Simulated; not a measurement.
# BGeZn4Li, PBE: a self-consistent calculation at fixed positions

Program: an electronic-structure code (development build), plane waves with its own PAW datasets. The cell is a known structure type with other elements put in, at an estimated volume. It was generated, and needn't be a real material.

## Input

Lengths are in Å, energies in eV and positions fractional. Keys for the starting density, mixing and convergence are left out.

```yaml
crystal:
  lattice:
    - [-3.65676, 3.653316, 0.0]
    - [0.0, 3.653316, 3.95178]
    - [3.65676, 3.653316, 0.0]
  atoms:
    - { symbol: B, position: [0.254, 0.492, 0.254] }
    - { symbol: Ge, position: [0.75, 0.5, 0.75] }
    - { symbol: Zn, position: [0.615, 0.284, 0.101] }
    - { symbol: Zn, position: [0.101, 0.284, 0.615] }
    - { symbol: Zn, position: [0.857, 0.78, 0.857] }
    - { symbol: Zn, position: [0.363, 0.78, 0.363] }
    - { symbol: Li, position: [0.008, 0.984, 0.008] }
kpoints:
  mp_grid: { grid: [4, 5, 4], shift: [0.5, 0.0, 0.5] }
magnetization:
  spin_polarized: false
scf:
  occupations: { method: fermi_dirac }
  lower_state_search: "off"
hamiltonian:
  pseudopotentials: { kind: paw }
  xc: pbe
basis:
  ecutwfc: 420
```

## Result

- Free energy: -17922.5751 eV per cell, -2560.3679 eV per atom (its zero depends on the PAW datasets)
- Energy extrapolated to zero smearing: -17922.5340 eV per cell
- Valence electrons: 68
- k-points at the start of the run: 26
- Spin: not polarised

Electrons near each atom are the smooth valence density's integral over a sphere (radii in Å: B 1.15, Ge 1.40, Zn 1.40, Li 1.40). The spheres may overlap, only waves up to 11 Å⁻¹ are summed, and the values aren't ionic charges.

| Atom | Electrons |
|---|---|
| B 1 | 2.76 |
| Ge 2 | 14.44 |
| Zn 3 | 11.86 |
| Zn 4 | 11.86 |
| Zn 5 | 11.59 |
| Zn 6 | 11.58 |
| Li 7 | 4.83 |

Long-wave Fourier components of the smooth valence density, as its integral over the cell times exp(-iG·r), in electrons:

| h k l | d, Å | Re | Im |
|---|---|---|---|
| 0 0 1 | 4.326 | 2.57 | 10.2 |
| 0 1 1 | 4.326 | 2.57 | -10.2 |
| 1 0 0 | 4.326 | 2.57 | 10.2 |
| 1 1 0 | 4.326 | 2.57 | -10.2 |
| 0 1 0 | 3.952 | -11.4 | 0.21 |
| 1 0 -1 | 3.657 | 14.9 | 0.00 |
| 1 1 1 | 3.653 | 14.9 | 0.00 |
| 1 1 -1 | 2.684 | -2.11 | 30.9 |
| 1 -1 -1 | 2.684 | -2.11 | -30.9 |
| 1 0 1 | 2.683 | -14.7 | 30.7 |
| 1 2 1 | 2.683 | -14.7 | -30.7 |
| 0 1 2 | 2.584 | -18.9 | 0.00 |
| 2 1 0 | 2.584 | -18.9 | 0.00 |
| 0 1 -1 | 2.347 | 1.15 | 7.18 |

This state isn't known to be the ground state.
